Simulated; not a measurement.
# Zr2Cd4, PBE: a self-consistent calculation at fixed positions

Program: an electronic-structure code (development build), plane waves with its own PAW datasets. The cell is a known structure type with other elements put in, at an estimated volume, with no exact symmetry. It was generated, and needn't be a real material.

## Input

Lengths are in Å, energies in eV and positions fractional. Keys for the starting density, mixing and convergence are left out.

```yaml
crystal:
  lattice:
    - [-0.0068557, 5.31859798, 0.01106396]
    - [6.55732597, -2.66775428, -0.0072295]
    - [2.83928094, -0.01627334, -6.04122493]
  atoms:
    - { symbol: Zr, position: [0.850853, 0.643407, 0.595929] }
    - { symbol: Zr, position: [0.111365, 0.35433, 0.372114] }
    - { symbol: Cd, position: [0.11027, 0.312007, 0.898178] }
    - { symbol: Cd, position: [0.847125, 0.709111, 0.103481] }
    - { symbol: Cd, position: [0.537289, 0.032347, 0.74437] }
    - { symbol: Cd, position: [0.460042, 0.970167, 0.256555] }
kpoints:
  mp_grid: { grid: [4, 3, 3], shift: [0.0, 0.0, 0.5] }
magnetization:
  spin_polarized: false
scf:
  occupations: { method: fermi_dirac, width: 0.0636 }
  lower_state_search: "off"
hamiltonian:
  pseudopotentials: { kind: paw }
  xc: pbe
basis:
  ecutwfc: 420
```

## Result

- Free energy: -41381.1198 eV per cell, -6896.8533 eV per atom (its zero depends on the PAW datasets)
- Energy extrapolated to zero smearing: -41381.0707 eV per cell
- Valence electrons: 104
- k-points at the start of the run: 19
- Spin: not polarised

Electrons near each atom are the smooth valence density's integral over a sphere (radii in Å: Zr 1.40, Cd 1.40). The spheres may overlap, only waves up to 11 Å⁻¹ are summed, and the values aren't ionic charges.

| Atom | Electrons |
|---|---|
| Zr 1 | 9.65 |
| Zr 2 | 9.63 |
| Cd 3 | 18.61 |
| Cd 4 | 18.60 |
| Cd 5 | 18.54 |
| Cd 6 | 18.54 |

Long-wave Fourier components of the smooth valence density, as its integral over the cell times exp(-iG·r), in electrons:

| h k l | d, Å | Re | Im |
|---|---|---|---|
| 0 0 1 | 6.040 | 12.4 | -1.65 |
| 0 1 0 | 5.931 | 11.8 | 0.39 |
| 0 1 1 | 5.583 | 15.9 | -0.94 |
| 1 -1 0 | 4.854 | -15.2 | 2.99 |
| 1 0 0 | 4.852 | 1.79 | 4.20 |
| 1 -1 -1 | 4.163 | 19.6 | 5.90 |
| 1 0 1 | 4.143 | 9.50 | 0.58 |
| 0 1 -1 | 3.545 | -18.0 | 0.25 |
| 1 0 -1 | 3.503 | 10.3 | 0.46 |
| 1 -1 1 | 3.492 | 2.50 | 0.67 |
| 0 1 2 | 3.323 | 3.27 | 0.36 |
| 1 -2 -1 | 3.319 | -9.39 | -5.29 |
| 1 1 1 | 3.308 | -16.2 | 1.18 |
| 0 2 1 | 3.268 | -8.31 | 4.92 |

This state isn't known to be the ground state.
